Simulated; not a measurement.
# Bi2HgGe4, PBE with spin-orbit coupling: a self-consistent calculation at fixed positions

Program: an electronic-structure code (development build), plane waves with its own PAW datasets. The cell is a known structure type with other elements put in, at an estimated volume. It was generated, and needn't be a real material.

## Input

Lengths are in Å, energies in eV and positions fractional. Keys for the starting density, mixing and convergence are left out.

```yaml
crystal:
  lattice:
    - [0.0, 5.716911, 0.0]
    - [5.716911, 0.0, 0.0]
    - [2.858455, 2.858455, -5.715987]
  atoms:
    - { symbol: Bi, position: [0.75, 0.25, 0.5] }
    - { symbol: Hg, position: [0.0, 0.0, 0.0] }
    - { symbol: Ge, position: [0.365, 0.405, 0.73] }
    - { symbol: Ge, position: [0.595, 0.095, 0.27] }
    - { symbol: Ge, position: [0.905, 0.865, 0.73] }
    - { symbol: Ge, position: [0.135, 0.635, 0.27] }
    - { symbol: Bi, position: [0.5, 0.5, 0.0] }
kpoints:
  mp_grid: { grid: [4, 4, 3], shift: [0.0, 0.0, 0.5] }
magnetization:
  noncollinear: true
  spin_orbit: true
scf:
  occupations: { method: fermi_dirac }
hamiltonian:
  pseudopotentials: { kind: paw_fr }
  xc: pbe
basis:
  ecutwfc: 420
```

## Result

- Free energy: -55906.0105 eV per cell, -7986.5729 eV per atom (its zero depends on the PAW datasets)
- Energy extrapolated to zero smearing: -55905.9508 eV per cell
- Valence electrons: 106
- k-points at the start of the run: 26
- Spin: spinor wavefunctions, with every site's spin moment under 0.01 μB

Electrons near each atom are the smooth valence density's integral over a sphere (radii in Å: Bi 1.40, Hg 1.40, Ge 1.40). The spheres may overlap, only waves up to 11 Å⁻¹ are summed, and the values aren't ionic charges.

| Atom | Electrons |
|---|---|
| Bi 1 | 13.23 |
| Hg 2 | 18.81 |
| Ge 3 | 12.94 |
| Ge 4 | 12.93 |
| Ge 5 | 12.94 |
| Ge 6 | 12.94 |
| Bi 7 | 13.20 |

Long-wave Fourier components of the smooth valence density, as its integral over the cell times exp(-iG·r), in electrons:

| h k l | d, Å | Re | Im |
|---|---|---|---|
| 0 0 1 | 5.716 | 11.1 | 0.00 |
| 0 1 0 | 5.113 | 5.10 | -7.10 |
| 0 1 1 | 5.113 | 5.10 | 7.10 |
| 1 0 0 | 5.113 | 5.10 | 7.10 |
| 1 0 1 | 5.113 | 5.10 | -7.10 |
| 1 -1 0 | 4.043 | 14.4 | 0.00 |
| 1 1 1 | 4.043 | 14.4 | 0.00 |
| 1 1 2 | 3.300 | 30.9 | -39.6 |
| 1 -1 1 | 3.300 | 31.0 | 39.6 |
| 1 -1 -1 | 3.300 | 31.0 | -39.6 |
| 1 1 0 | 3.300 | 31.0 | 39.6 |
| 0 1 2 | 3.171 | 4.64 | -11.1 |
| 0 1 -1 | 3.171 | 4.64 | 11.1 |
| 1 0 2 | 3.171 | 4.63 | 11.1 |

This state isn't known to be the ground state.
